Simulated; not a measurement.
# Sb4Se4Pd4, r2SCAN: a self-consistent calculation at fixed positions

Program: an electronic-structure code (development build), plane waves with its own PAW datasets. The cell is a known structure type with other elements put in, at an estimated volume. It was generated, and needn't be a real material.

## Input

Lengths are in Å, energies in eV and positions fractional. Keys for the starting density, mixing and convergence are left out.

```yaml
crystal:
  lattice:
    - [7.07014, 0.0, 0.0]
    - [0.0, 4.450224, 0.0]
    - [0.0, 0.0, 8.165835]
  atoms:
    - { symbol: Sb, position: [0.2584, 0.25, 0.109] }
    - { symbol: Sb, position: [0.2416, 0.75, 0.609] }
    - { symbol: Sb, position: [0.7584, 0.25, 0.391] }
    - { symbol: Sb, position: [0.7416, 0.75, 0.891] }
    - { symbol: Se, position: [0.5201, 0.25, 0.6983] }
    - { symbol: Se, position: [0.9799, 0.75, 0.1983] }
    - { symbol: Se, position: [0.0201, 0.25, 0.8017] }
    - { symbol: Se, position: [0.4799, 0.75, 0.3017] }
    - { symbol: Pd, position: [0.6549, 0.25, 0.068] }
    - { symbol: Pd, position: [0.8451, 0.75, 0.568] }
    - { symbol: Pd, position: [0.1549, 0.25, 0.432] }
    - { symbol: Pd, position: [0.3451, 0.75, 0.932] }
kpoints:
  mp_grid: { grid: [3, 4, 3], shift: [0.0, 0.0, 0.0] }
magnetization:
  spin_polarized: false
scf:
  occupations: { method: fermi_dirac }
  lower_state_search: "off"
hamiltonian:
  pseudopotentials: { kind: paw }
  xc: r2scan
basis:
  ecutwfc: 500
```

## Result

- Free energy: -75851.4455 eV per cell, -6320.9538 eV per atom (its zero depends on the PAW datasets)
- Energy extrapolated to zero smearing: -75851.3553 eV per cell
- Valence electrons: 196
- k-points at the start of the run: 12
- Spin: not polarised

Electrons near each atom are the smooth valence density's integral over a sphere (radii in Å: Sb 1.40, Se 1.40, Pd 1.40). The spheres may overlap, only waves up to 11 Å⁻¹ are summed, and the values aren't ionic charges.

| Atom | Electrons |
|---|---|
| Sb 1 | 13.01 |
| Sb 2 | 13.01 |
| Sb 3 | 13.01 |
| Sb 4 | 13.01 |
| Se 5 | 14.87 |
| Se 6 | 14.87 |
| Se 7 | 14.87 |
| Se 8 | 14.87 |
| Pd 9 | 17.26 |
| Pd 10 | 17.26 |
| Pd 11 | 17.26 |
| Pd 12 | 17.26 |

Long-wave Fourier components of the smooth valence density, as the integral over the cell of the density times exp(-iG·r), in electrons:

| h k l | d, Å | Re | Im |
|---|---|---|---|
| 1 0 1 | 5.345 | -16.1 | 0.00 |
| 1 0 -1 | 5.345 | -16.1 | 0.00 |
| 0 0 2 | 4.083 | 4.99 | 0.00 |
| 0 1 1 | 3.908 | -2.07 | 0.00 |
| 0 1 -1 | 3.908 | 2.07 | 0.00 |
| 1 0 2 | 3.536 | -2.65 | 0.00 |
| 1 0 -2 | 3.536 | 2.65 | 0.00 |
| 2 0 0 | 3.535 | -12.5 | 0.00 |
| 1 1 1 | 3.420 | 6.55 | 0.00 |
| 1 1 -1 | 3.420 | 6.55 | 0.00 |
| 1 -1 1 | 3.420 | -6.55 | 0.00 |
| 1 -1 -1 | 3.420 | -6.55 | 0.00 |
| 2 0 1 | 3.244 | -5.82 | 0.00 |
| 2 0 -1 | 3.244 | 5.82 | 0.00 |

This state isn't known to be the ground state.
